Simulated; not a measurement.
# Nb2Cu4S8As2, PBE: a self-consistent calculation at fixed positions

Program: an electronic-structure code (development build), plane waves with its own PAW datasets. The cell is a known structure type with other elements put in, then strained and with its atoms displaced. It was generated, and needn't be a real material.

## Input

Lengths are in Å, energies in eV and positions fractional. Keys for the starting density, mixing and convergence are left out.

```yaml
crystal:
  lattice:
    - [-7.137998, -0.026737, -0.120686]
    - [0.089398, -0.066494, 5.277574]
    - [0.077558, 8.662144, 2.528467]
  atoms:
    - { symbol: Nb, position: [0.751513, 0.364964, 0.197499] }
    - { symbol: Nb, position: [0.244529, 0.646356, 0.777836] }
    - { symbol: Cu, position: [0.015917, 0.50291, 0.999649] }
    - { symbol: Cu, position: [0.482218, 0.44566, 0.003545] }
    - { symbol: S, position: [0.757458, 0.726122, 0.002145] }
    - { symbol: S, position: [0.26803, 0.74923, 0.999853] }
    - { symbol: As, position: [0.750354, 0.948708, 0.614271] }
    - { symbol: As, position: [0.261156, 0.619847, 0.343676] }
    - { symbol: S, position: [0.73355, 0.520456, 0.435315] }
    - { symbol: S, position: [0.23772, 0.971844, 0.573455] }
    - { symbol: Cu, position: [0.765259, 0.902479, 0.205813] }
    - { symbol: Cu, position: [0.272155, 0.113479, 0.798976] }
    - { symbol: S, position: [0.006927, 0.159312, 0.23276] }
    - { symbol: S, position: [0.979852, 0.381417, 0.78139] }
    - { symbol: S, position: [0.493642, 0.098396, 0.220747] }
    - { symbol: S, position: [0.505888, 0.354196, 0.769108] }
kpoints:
  mp_grid: { grid: [3, 4, 2], shift: [0.5, 0.5, 0.5] }
magnetization:
  spin_polarized: false
scf:
  occupations: { method: fermi_dirac }
  lower_state_search: "off"
hamiltonian:
  pseudopotentials: { kind: paw }
  xc: pbe
basis:
  ecutwfc: 420
```

## Result

- Free energy: -52533.6951 eV per cell, -3283.3559 eV per atom (its zero depends on the PAW datasets)
- Energy extrapolated to zero smearing: -52533.5062 eV per cell
- Valence electrons: 180
- k-points at the start of the run: 12
- Spin: not polarised

Electrons near each atom are the smooth valence density's integral over a sphere (radii in Å: Nb 1.40, Cu 1.40, S 1.32, As 1.40). The spheres may overlap, only waves up to 11 Å⁻¹ are summed, and the values aren't ionic charges.

| Atom | Electrons |
|---|---|
| Nb 1 | 12.10 |
| Nb 2 | 12.00 |
| Cu 3 | 19.23 |
| Cu 4 | 18.99 |
| S 5 | 5.61 |
| S 6 | 5.71 |
| As 7 | 13.37 |
| As 8 | 13.40 |
| S 9 | 5.13 |
| S 10 | 5.42 |
| Cu 11 | 19.04 |
| Cu 12 | 19.14 |
| S 13 | 5.62 |
| S 14 | 5.40 |
| S 15 | 5.48 |
| S 16 | 5.52 |

Long-wave Fourier components of the smooth valence density, as its integral over the cell times exp(-iG·r), in electrons:

| h k l | d, Å | Re | Im |
|---|---|---|---|
| 0 0 1 | 8.693 | 38.8 | -2.30 |
| 1 0 0 | 7.135 | -1.70 | -3.21 |
| 1 0 -1 | 5.537 | -36.5 | -2.91 |
| 1 0 1 | 5.493 | 36.7 | -7.35 |
| 0 1 0 | 5.083 | -17.0 | 3.58 |
| 0 1 1 | 5.012 | -23.4 | -2.41 |
| 0 0 2 | 4.346 | -15.5 | -3.30 |
| 1 -1 0 | 4.201 | -0.11 | 7.80 |
| 1 -1 -1 | 4.170 | -14.6 | -16.0 |
| 1 1 0 | 4.082 | -3.83 | 21.7 |
| 1 1 1 | 4.036 | 3.53 | -9.77 |
| 0 1 -1 | 3.951 | -40.9 | -15.9 |
| 0 1 2 | 3.852 | -37.7 | -14.7 |
| 1 0 -2 | 3.725 | -40.9 | 4.66 |

This state isn't known to be the ground state.
